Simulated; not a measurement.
# Th2N3, a composed functional: a self-consistent calculation at fixed positions

Program: an electronic-structure code (development build), plane waves with its own PAW datasets. The cell is strained, with displaced atoms. It was generated, and needn't be a real material.

## Input

Lengths are in Å, energies in eV and positions fractional. Keys for the starting density, mixing and convergence are left out.

```yaml
crystal:
  lattice:
    - [1.952617, 3.400691, 0.001274]
    - [-1.95879, 3.404254, -0.005907]
    - [0.011429, -0.004258, 6.219773]
  atoms:
    - { symbol: Th, position: [0.306116, 0.340454, 0.23643] }
    - { symbol: Th, position: [0.683704, 0.688463, 0.764633] }
    - { symbol: "N", position: [0.005248, 0.990076, 0.998188] }
    - { symbol: "N", position: [0.337103, 0.337452, 0.648242] }
    - { symbol: "N", position: [0.707177, 0.626615, 0.347285] }
kpoints:
  mp_grid: { grid: [5, 5, 3], shift: [0.0, 0.0, 0.5] }
magnetization:
  spin_polarized: false
scf:
  occupations: { method: fermi_dirac, width: 0.1215 }
  lower_state_search: "off"
hamiltonian:
  pseudopotentials: { kind: paw }
  xc: { exchange: r2scan, correlation: pbe }
basis:
  ecutwfc: 500
```

## Result

- Free energy: -27646.9910 eV per cell, -5529.3982 eV per atom (its zero depends on the PAW datasets)
- Energy extrapolated to zero smearing: -27646.9008 eV per cell
- Valence electrons: 39
- k-points at the start of the run: 38
- Spin: not polarised

Electrons near each atom are the smooth valence density's integral over a sphere (radii in Å: Th 1.40, N 1.02). The spheres may overlap, only waves up to 11 Å⁻¹ are summed, and the values aren't ionic charges.

| Atom | Electrons |
|---|---|
| Th 1 | 8.68 |
| Th 2 | 8.62 |
| N 3 | 4.77 |
| N 4 | 4.92 |
| N 5 | 4.96 |

Long-wave Fourier components of the smooth valence density, as the integral over the cell of the density times exp(-iG·r), in electrons:

| h k l | d, Å | Re | Im |
|---|---|---|---|
| 0 0 1 | 6.220 | 0.74 | -0.03 |
| 1 1 0 | 3.402 | -6.16 | 0.60 |
| 0 1 0 | 3.394 | -5.30 | 0.09 |
| 1 0 0 | 3.389 | -2.77 | 0.19 |
| 0 0 2 | 3.110 | -6.93 | 0.07 |
| 1 1 -1 | 2.987 | 4.36 | 0.12 |
| 0 1 -1 | 2.984 | 8.03 | -0.59 |
| 1 1 1 | 2.983 | 5.84 | -0.13 |
| 1 0 1 | 2.979 | 3.11 | -1.16 |
| 0 1 1 | 2.974 | 3.51 | 1.84 |
| 1 0 -1 | 2.972 | 6.70 | 0.63 |
| 0 1 -2 | 2.297 | 9.90 | 0.35 |
| 1 1 -2 | 2.297 | 1.01 | 0.12 |
| 1 0 2 | 2.294 | -0.52 | 0.44 |

This state isn't known to be the ground state.
